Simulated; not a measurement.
# BGeO4Li, r2SCAN: a self-consistent calculation at fixed positions

Program: an electronic-structure code (development build), plane waves with its own PAW datasets. The cell is disordered. It was generated, and needn't be a real material.

## Input

Lengths are in Å, energies in eV and positions fractional. Keys for the starting density, mixing and convergence are left out.

```yaml
crystal:
  lattice:
    - [4.307115, -0.123955, -0.037123]
    - [-0.737897, 3.967803, -0.014998]
    - [-0.541745, -0.09889, 4.376855]
  atoms:
    - { symbol: B, position: [0.821916, 0.414693, 0.211331] }
    - { symbol: Ge, position: [0.11756, 0.254079, 0.829584] }
    - { symbol: O, position: [0.68844, 0.693271, 0.530152] }
    - { symbol: O, position: [0.593411, 0.129884, 0.524837] }
    - { symbol: O, position: [0.248618, 0.698927, 0.508376] }
    - { symbol: O, position: [0.99913, 0.00774, 0.351871] }
    - { symbol: Li, position: [0.541768, 0.850662, 0.992124] }
kpoints:
  mp_grid: { grid: [4, 5, 4], shift: [0.0, 0.5, 0.0] }
magnetization:
  spin_polarized: false
scf:
  occupations: { method: gaussian, width: 0.1343 }
  lower_state_search: "off"
hamiltonian:
  pseudopotentials: { kind: paw }
  xc: r2scan
basis:
  ecutwfc: 500
```

## Result

- Free energy: -6922.7627 eV per cell, -988.9661 eV per atom (its zero depends on the PAW datasets)
- Energy extrapolated to zero smearing: -6922.7506 eV per cell
- Valence electrons: 44
- k-points at the start of the run: 42
- Spin: not polarised

Electrons near each atom are the smooth valence density's integral over a sphere (radii in Å: B 1.15, Ge 1.40, O 0.95, Li 1.40). The spheres may overlap, only waves up to 11 Å⁻¹ are summed, and the values aren't ionic charges.

| Atom | Electrons |
|---|---|
| B 1 | 2.21 |
| Ge 2 | 12.49 |
| O 3 | 5.36 |
| O 4 | 5.41 |
| O 5 | 5.39 |
| O 6 | 5.46 |
| Li 7 | 2.71 |

Long-wave Fourier components of the smooth valence density, as the integral over the cell of the density times exp(-iG·r), in electrons:

| h k l | d, Å | Re | Im |
|---|---|---|---|
| 0 0 1 | 4.371 | -10.3 | 6.08 |
| 1 0 0 | 4.174 | 5.89 | -2.85 |
| 0 1 0 | 3.943 | 4.58 | -4.66 |
| 1 0 -1 | 3.244 | -1.43 | -5.55 |
| 1 -1 0 | 3.231 | 5.03 | 9.16 |
| 0 1 -1 | 2.975 | -9.08 | -5.44 |
| 0 1 1 | 2.883 | 4.93 | -10.5 |
| 1 0 1 | 2.834 | 9.68 | -2.79 |
| 1 -1 -1 | 2.701 | 9.57 | 1.59 |
| 1 1 0 | 2.603 | -3.26 | -5.97 |
| 1 -1 1 | 2.506 | -2.64 | 6.25 |
| 1 1 -1 | 2.347 | -10.7 | 2.08 |
| 0 0 2 | 2.186 | 5.22 | 7.02 |
| 1 1 1 | 2.140 | -1.68 | -13.5 |

This state isn't known to be the ground state.
